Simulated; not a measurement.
# ReHfO6Ba2, PBEsol: a self-consistent calculation at fixed positions

Program: an electronic-structure code (development build), plane waves with its own PAW datasets. The cell is a slab in vacuum. It was generated, and needn't be a real material.

## Input

Lengths are in Å, energies in eV and positions fractional. Keys for the starting density, mixing and convergence are left out.

```yaml
crystal:
  lattice:
    - [5.747474, 0.0, 0.0]
    - [-0.001964, 8.123239, 0.0]
    - [0.0, 0.0, 18.88667375]
  atoms:
    - { symbol: Re, position: [0.629432, 0.361418, 0.54994722], spin: 2.0 }
    - { symbol: Hf, position: [0.656225, 0.846815, 0.54225805] }
    - { symbol: O, position: [0.920074, 0.873801, 0.45005278] }
    - { symbol: O, position: [0.625893, 0.606534, 0.5271084] }
    - { symbol: O, position: [0.867105, 0.36771, 0.45670017] }
    - { symbol: O, position: [0.616992, 0.13285, 0.54006712] }
    - { symbol: O, position: [0.347309, 0.379657, 0.45401662] }
    - { symbol: O, position: [0.369431, 0.859826, 0.46355493] }
    - { symbol: Ba, position: [0.111727, 0.625804, 0.53861879] }
    - { symbol: Ba, position: [0.154408, 0.115397, 0.53303941] }
kpoints:
  mp_grid: { grid: [3, 3, 1], shift: [0.0, 0.5, 0.0] }
magnetization:
  spin_polarized: true
scf:
  occupations: { method: fermi_dirac }
hamiltonian:
  pseudopotentials: { kind: paw }
  xc: pbesol
efield:
  axis: 3
  dipole_correction: true
  amplitude: 0.099
basis:
  ecutwfc: 420
```

## Result

- Free energy: -41417.9864 eV per cell, -4141.7986 eV per atom (its zero depends on the PAW datasets)
- Energy extrapolated to zero smearing: -41417.8747 eV per cell
- Valence electrons: 97
- k-points at the start of the run: 5
- Spin: collinear
- Total spin moment of the cell: about 3.1 μB

Electrons near each atom are the smooth valence density's integral over a sphere (radii in Å: Re 1.40, Hf 1.40, O 0.95, Ba 1.40). The spheres may overlap, only waves up to 11 Å⁻¹ are summed, and the values aren't ionic charges. The spin moments are the program's own, from other spheres that don't overlap.

| Atom | Electrons | Spin moment, μB |
|---|---|---|
| Re 1 | 13.54 | 0.74 |
| Hf 2 | 24.04 | -0.01 |
| O 3 | 5.34 | 0.07 |
| O 4 | 5.67 | 0.04 |
| O 5 | 5.30 | 0.38 |
| O 6 | 5.65 | 0.01 |
| O 7 | 5.27 | 0.59 |
| O 8 | 5.39 | 0.04 |
| Ba 9 | 7.37 | 0.00 |
| Ba 10 | 7.36 | 0.00 |

Long-wave Fourier components of the smooth valence density, as its integral over the cell times exp(-iG·r), in electrons:

| h k l | d, Å | Re | Im |
|---|---|---|---|
| 0 0 1 | 18.887 | -92.2 | 11.2 |
| 0 0 2 | 9.443 | 78.8 | -20.2 |
| 0 1 0 | 8.123 | 4.35 | 9.51 |
| 0 1 1 | 7.462 | -6.02 | -8.25 |
| 0 1 -1 | 7.462 | -2.61 | -10.4 |
| 0 0 3 | 6.296 | -59.7 | 25.9 |
| 0 1 2 | 6.158 | 7.52 | 6.55 |
| 0 1 -2 | 6.158 | 0.79 | 10.9 |
| 1 0 0 | 5.747 | -18.3 | 23.5 |
| 1 0 1 | 5.498 | 10.1 | -28.5 |
| 1 0 -1 | 5.498 | 24.8 | -16.1 |
| 0 1 3 | 4.976 | -8.67 | -4.42 |
| 0 1 -3 | 4.976 | 1.15 | -11.1 |
| 1 0 2 | 4.910 | -1.61 | 30.6 |

This state isn't known to be the ground state.
